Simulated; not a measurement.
# BaHBGa, r2SCAN: a self-consistent calculation at fixed positions

Program: an electronic-structure code (development build), plane waves with its own PAW datasets. The cell is a known structure type with other elements put in, at an estimated volume. It was generated, and needn't be a real material.

## Input

Lengths are in Å, energies in eV and positions fractional. Keys for the starting density, mixing and convergence are left out.

```yaml
crystal:
  lattice:
    - [4.072273, 0.0, 0.0]
    - [-2.036136, 3.526693, 0.0]
    - [0.0, 0.0, 4.989446]
  atoms:
    - { symbol: Ba, position: [0.0, 0.0, 0.0] }
    - { symbol: H, position: [0.6667, 0.3333, 0.8759] }
    - { symbol: B, position: [0.3333, 0.6667, 0.4555] }
    - { symbol: Ga, position: [0.6667, 0.3333, 0.5423] }
kpoints:
  mp_grid: { grid: [5, 5, 4], shift: [0.0, 0.0, 0.5] }
magnetization:
  spin_polarized: false
scf:
  occupations: { method: fermi_dirac }
  lower_state_search: "off"
hamiltonian:
  pseudopotentials: { kind: paw }
  xc: r2scan
basis:
  ecutwfc: 500
```

## Result

- Free energy: -9926.9502 eV per cell, -2481.7376 eV per atom (its zero depends on the PAW datasets)
- Energy extrapolated to zero smearing: -9926.8846 eV per cell
- Valence electrons: 27
- k-points at the start of the run: 30
- Spin: not polarised

Electrons near each atom are the smooth valence density's integral over a sphere (radii in Å: Ba 1.40, H 0.66, B 1.15, Ga 1.40). The spheres may overlap, only waves up to 11 Å⁻¹ are summed, and the values aren't ionic charges.

| Atom | Electrons |
|---|---|
| Ba 1 | 7.45 |
| H 2 | 0.73 |
| B 3 | 2.37 |
| Ga 4 | 12.16 |

Long-wave Fourier components of the smooth valence density, as its integral over the cell times exp(-iG·r), in electrons:

| h k l | d, Å | Re | Im |
|---|---|---|---|
| 0 0 1 | 4.989 | -5.97 | 2.89 |
| 0 1 0 | 3.527 | -1.74 | -7.74 |
| 1 0 0 | 3.527 | -1.74 | 7.74 |
| 1 -1 0 | 3.527 | -1.75 | -7.74 |
| 0 1 1 | 2.880 | 10.6 | 4.68 |
| 0 1 -1 | 2.880 | 4.99 | 7.17 |
| 1 0 1 | 2.880 | 4.99 | -7.17 |
| 1 0 -1 | 2.880 | 10.6 | -4.68 |
| 1 -1 1 | 2.880 | 10.6 | 4.68 |
| 1 -1 -1 | 2.880 | 5.00 | 7.17 |
| 0 0 2 | 2.495 | 9.97 | -2.94 |
| 0 1 2 | 2.037 | -4.93 | -3.57 |
| 0 1 -2 | 2.037 | 0.70 | -6.39 |
| 1 0 2 | 2.037 | 0.70 | 6.39 |

This state isn't known to be the ground state.
